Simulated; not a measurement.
# F18Ag6Cs6, a composed functional: a self-consistent calculation at fixed positions

Program: an electronic-structure code (development build), plane waves with its own PAW datasets. The cell is a slab in vacuum. It was generated, and needn't be a real material.

## Input

Lengths are in Å, energies in eV and positions fractional. Keys for the starting density, mixing and convergence are left out.

```yaml
crystal:
  lattice:
    - [6.400813, 0.0, 0.0]
    - [0.407366, 6.170708, 0.0]
    - [0.0, 0.0, 21.401927]
  atoms:
    - { symbol: F, position: [0.138474, 0.377399, 0.041823] }
    - { symbol: F, position: [0.622209, 0.859877, 0.256915] }
    - { symbol: F, position: [0.129239, 0.369121, 0.480806] }
    - { symbol: F, position: [0.887361, 0.155041, 0.165037] }
    - { symbol: F, position: [0.401468, 0.63981, 0.375255] }
    - { symbol: F, position: [0.921051, 0.142674, 0.595121] }
    - { symbol: F, position: [0.629518, 0.882302, 0.071729] }
    - { symbol: F, position: [0.122653, 0.388989, 0.274611] }
    - { symbol: F, position: [0.6389, 0.889455, 0.48599] }
    - { symbol: F, position: [0.360789, 0.61145, 0.161449] }
    - { symbol: F, position: [0.8343, 0.118723, 0.376105] }
    - { symbol: F, position: [0.361146, 0.588413, 0.587052] }
    - { symbol: Ag, position: [0.625219, 0.873754, 0.169248] }
    - { symbol: Ag, position: [0.105652, 0.379918, 0.377397] }
    - { symbol: Ag, position: [0.634422, 0.880118, 0.585529] }
    - { symbol: Ag, position: [0.118286, 0.374554, 0.168263] }
    - { symbol: Ag, position: [0.623923, 0.858288, 0.378397] }
    - { symbol: Ag, position: [0.13863, 0.382959, 0.593875] }
    - { symbol: Cs, position: [0.101527, 0.879037, 0.063962] }
    - { symbol: Cs, position: [0.624424, 0.384023, 0.277823] }
    - { symbol: Cs, position: [0.115703, 0.867851, 0.484436] }
    - { symbol: Cs, position: [0.597454, 0.391164, 0.060431] }
    - { symbol: Cs, position: [0.112065, 0.888893, 0.26766] }
    - { symbol: Cs, position: [0.627842, 0.409456, 0.48592] }
    - { symbol: F, position: [0.873682, 0.638274, 0.166527] }
    - { symbol: F, position: [0.400513, 0.110339, 0.377549] }
    - { symbol: F, position: [0.875842, 0.616363, 0.590479] }
    - { symbol: F, position: [0.377633, 0.144784, 0.169055] }
    - { symbol: F, position: [0.862766, 0.646431, 0.371338] }
    - { symbol: F, position: [0.368108, 0.131106, 0.591143] }
kpoints:
  mp_grid: { grid: [3, 3, 1], shift: [0.0, 0.0, 0.0] }
magnetization:
  spin_polarized: false
scf:
  occupations: { method: fermi_dirac }
  lower_state_search: "off"
hamiltonian:
  pseudopotentials: { kind: paw }
  xc:
    exchange: { pbe: { weight: 1.0, kappa: 1.021, mu: 0.1282 } }
    correlation: pbe
basis:
  ecutwfc: 420
```

## Result

- Free energy: -92998.9607 eV per cell, -3099.9654 eV per atom (its zero depends on the PAW datasets)
- Energy extrapolated to zero smearing: -92998.8331 eV per cell
- Valence electrons: 294
- k-points at the start of the run: 5
- Spin: not polarised

Electrons near each atom are the smooth valence density's integral over a sphere (radii in Å: F 0.96, Ag 1.40, Cs 1.40). The spheres may overlap, only waves up to 11 Å⁻¹ are summed, and the values aren't ionic charges.

| Atom | Electrons |
|---|---|
| F 1 | 6.61 |
| F 2 | 6.71 |
| F 3 | 6.63 |
| F 4 | 6.65 |
| F 5 | 6.65 |
| F 6 | 6.61 |
| F 7 | 6.64 |
| F 8 | 6.64 |
| F 9 | 6.66 |
| F 10 | 6.63 |
| F 11 | 6.63 |
| F 12 | 6.65 |
| Ag 13 | 18.22 |
| Ag 14 | 17.81 |
| Ag 15 | 17.81 |
| Ag 16 | 17.96 |
| Ag 17 | 18.21 |
| Ag 18 | 18.05 |
| Cs 19 | 6.69 |
| Cs 20 | 6.71 |
| Cs 21 | 6.70 |
| Cs 22 | 6.69 |
| Cs 23 | 6.70 |
| Cs 24 | 6.70 |
| F 25 | 6.65 |
| F 26 | 6.64 |
| F 27 | 6.63 |
| F 28 | 6.64 |
| F 29 | 6.69 |
| F 30 | 6.63 |

Long-wave Fourier components of the smooth valence density, as its integral over the cell times exp(-iG·r), in electrons:

| h k l | d, Å | Re | Im |
|---|---|---|---|
| 0 0 1 | 21.402 | -75.6 | -113 |
| 0 0 2 | 10.701 | 18.2 | -56.5 |
| 0 0 3 | 7.134 | -16.4 | 9.72 |
| 1 0 0 | 6.387 | 1.58 | 2.40 |
| 0 1 0 | 6.171 | -5.33 | 1.34 |
| 1 0 1 | 6.120 | 6.08 | -0.92 |
| 1 0 -1 | 6.120 | -5.30 | -4.63 |
| 0 1 1 | 5.929 | 5.55 | -1.83 |
| 0 1 -1 | 5.929 | -3.42 | -1.69 |
| 1 0 2 | 5.484 | -6.31 | -4.09 |
| 1 0 -2 | 5.484 | 4.71 | 1.00 |
| 0 0 4 | 5.351 | -77.5 | -17.5 |
| 0 1 2 | 5.346 | -4.39 | 0.33 |
| 0 1 -2 | 5.346 | 2.54 | -0.78 |

This state isn't known to be the ground state.
